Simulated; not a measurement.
# LaGe3, PBE: a self-consistent calculation at fixed positions

Program: an electronic-structure code (development build), plane waves with its own PAW datasets. The cell is a crystal's, with a point defect. It was generated, and needn't be a real material.

## Input

Lengths are in Å, energies in eV and positions fractional. Keys for the starting density, mixing and convergence are left out.

```yaml
crystal:
  lattice:
    - [0.04344, 4.304134, -0.079364]
    - [4.280169, 0.04344, 0.038793]
    - [2.117501, 2.264427, -5.043351]
  atoms:
    - { symbol: La, position: [0.011643, 0.015834, 0.947926] }
    - { symbol: Ge, position: [0.408349, 0.406081, 0.114972] }
    - { symbol: Ge, position: [0.750768, 0.258242, 0.507021] }
    - { symbol: Ge, position: [0.286959, 0.760898, 0.484983] }
kpoints:
  mp_grid: { grid: [5, 5, 4], shift: [0.5, 0.0, 0.0] }
magnetization:
  spin_polarized: false
scf:
  occupations: { method: fermi_dirac }
  lower_state_search: "off"
hamiltonian:
  pseudopotentials: { kind: paw }
  xc: pbe
basis:
  ecutwfc: 420
```

## Result

- Free energy: -19136.4556 eV per cell, -4784.1139 eV per atom (its zero depends on the PAW datasets)
- Energy extrapolated to zero smearing: -19136.4146 eV per cell
- Valence electrons: 53
- k-points at the start of the run: 51
- Spin: not polarised

Electrons near each atom are the smooth valence density's integral over a sphere (radii in Å: La 1.40, Ge 1.40). The spheres may overlap, only waves up to 11 Å⁻¹ are summed, and the values aren't ionic charges.

| Atom | Electrons |
|---|---|
| La 1 | 8.31 |
| Ge 2 | 12.84 |
| Ge 3 | 12.78 |
| Ge 4 | 12.79 |

Long-wave Fourier components of the smooth valence density, as its integral over the cell times exp(-iG·r), in electrons:

| h k l | d, Å | Re | Im |
|---|---|---|---|
| 0 0 1 | 5.020 | -7.96 | -6.13 |
| 1 0 1 | 4.007 | -4.23 | 3.02 |
| 0 1 0 | 3.963 | -3.15 | -6.72 |
| 0 1 1 | 3.910 | -3.93 | 2.68 |
| 1 0 0 | 3.902 | -5.93 | -6.07 |
| 1 1 1 | 3.066 | -6.42 | 7.83 |
| 1 -1 0 | 3.003 | -5.57 | 1.09 |
| 1 0 2 | 2.690 | -2.68 | 8.60 |
| 0 1 -1 | 2.660 | -0.80 | -9.89 |
| 1 1 2 | 2.631 | 28.9 | -3.28 |
| 1 -1 1 | 2.622 | 27.2 | -5.47 |
| 0 1 2 | 2.613 | -5.53 | 8.27 |
| 1 1 0 | 2.601 | 23.6 | 4.48 |
| 1 0 -1 | 2.595 | 3.54 | -10.1 |

This state isn't known to be the ground state.
